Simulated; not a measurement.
# TiMnO2, a composed functional: a self-consistent calculation at fixed positions

Program: an electronic-structure code (development build), plane waves with its own PAW datasets. The cell is a known structure type with other elements put in, at an estimated volume. It was generated, and needn't be a real material.

## Input

Lengths are in Å, energies in eV and positions fractional. Keys for the starting density, mixing and convergence are left out.

```yaml
crystal:
  lattice:
    - [0.78546376, -2.9908093, 0.0]
    - [0.0, 1.59854386, -2.64699704]
    - [5.30134603, 2.9908093, 0.0]
  atoms:
    - { symbol: Ti, position: [0.0, 0.0, 0.0], spin: 1.0 }
    - { symbol: Mn, position: [0.5, 0.5, 0.5], spin: 4.5 }
    - { symbol: O, position: [0.11111, 0.88889, 0.33333] }
    - { symbol: O, position: [0.88889, 0.11111, 0.66667] }
kpoints:
  mp_grid: { grid: [7, 7, 3], shift: [0, 0, 0] }
magnetization:
  spin_polarized: true
scf:
  occupations: { method: gaussian, width: 0.0898 }
hamiltonian:
  pseudopotentials: { kind: paw }
  xc: { preset: r2scan0, exx: 0.201 }
basis:
  ecutwfc: 500
```

## Result

- Free energy: -7545.0072 eV per cell, -1886.2518 eV per atom (its zero depends on the PAW datasets)
- Energy extrapolated to zero smearing: -7545.0071 eV per cell
- Valence electrons: 39
- k-points at the start of the run: 44
- Spin: collinear
- Total spin moment of the cell: about 5.2 μB

Electrons near each atom are the smooth valence density's integral over a sphere (radii in Å: Ti 1.40, Mn 1.40, O 0.95). The spheres may overlap, only waves up to 11 Å⁻¹ are summed, and the values aren't ionic charges. The spin moments are the program's own, from other spheres that don't overlap.

| Atom | Electrons | Spin moment, μB |
|---|---|---|
| Ti 1 | 11.11 | 0.45 |
| Mn 2 | 14.81 | 3.91 |
| O 3 | 5.83 | 0.02 |
| O 4 | 5.83 | 0.02 |

Long-wave Fourier components of the smooth valence density, as its integral over the cell times exp(-iG·r), in electrons:

| h k l | d, Å | Re | Im |
|---|---|---|---|
| 0 0 1 | 5.819 | -8.74 | 0.00 |
| 0 0 2 | 2.910 | 12.7 | 0.00 |
| 0 1 0 | 2.647 | 3.28 | 0.00 |
| 1 -1 -1 | 2.647 | 3.29 | 0.00 |
| 1 0 0 | 2.647 | 3.28 | 0.00 |
| 1 -1 0 | 2.560 | 17.0 | 0.00 |
| 1 0 -1 | 2.560 | 17.0 | 0.00 |
| 0 1 1 | 2.560 | 17.0 | 0.00 |
| 0 1 -1 | 2.283 | 7.38 | 0.00 |
| 1 0 1 | 2.283 | 7.38 | 0.00 |
| 1 -1 -2 | 2.283 | 7.41 | 0.00 |
| 0 1 2 | 2.125 | -9.14 | 0.00 |
| 1 0 -2 | 2.125 | -9.14 | 0.00 |
| 1 -1 1 | 2.125 | -9.09 | 0.00 |

This state isn't known to be the ground state. A hybrid can settle in a wrong state on a partly filled d or f shell, so these values are doubtful.
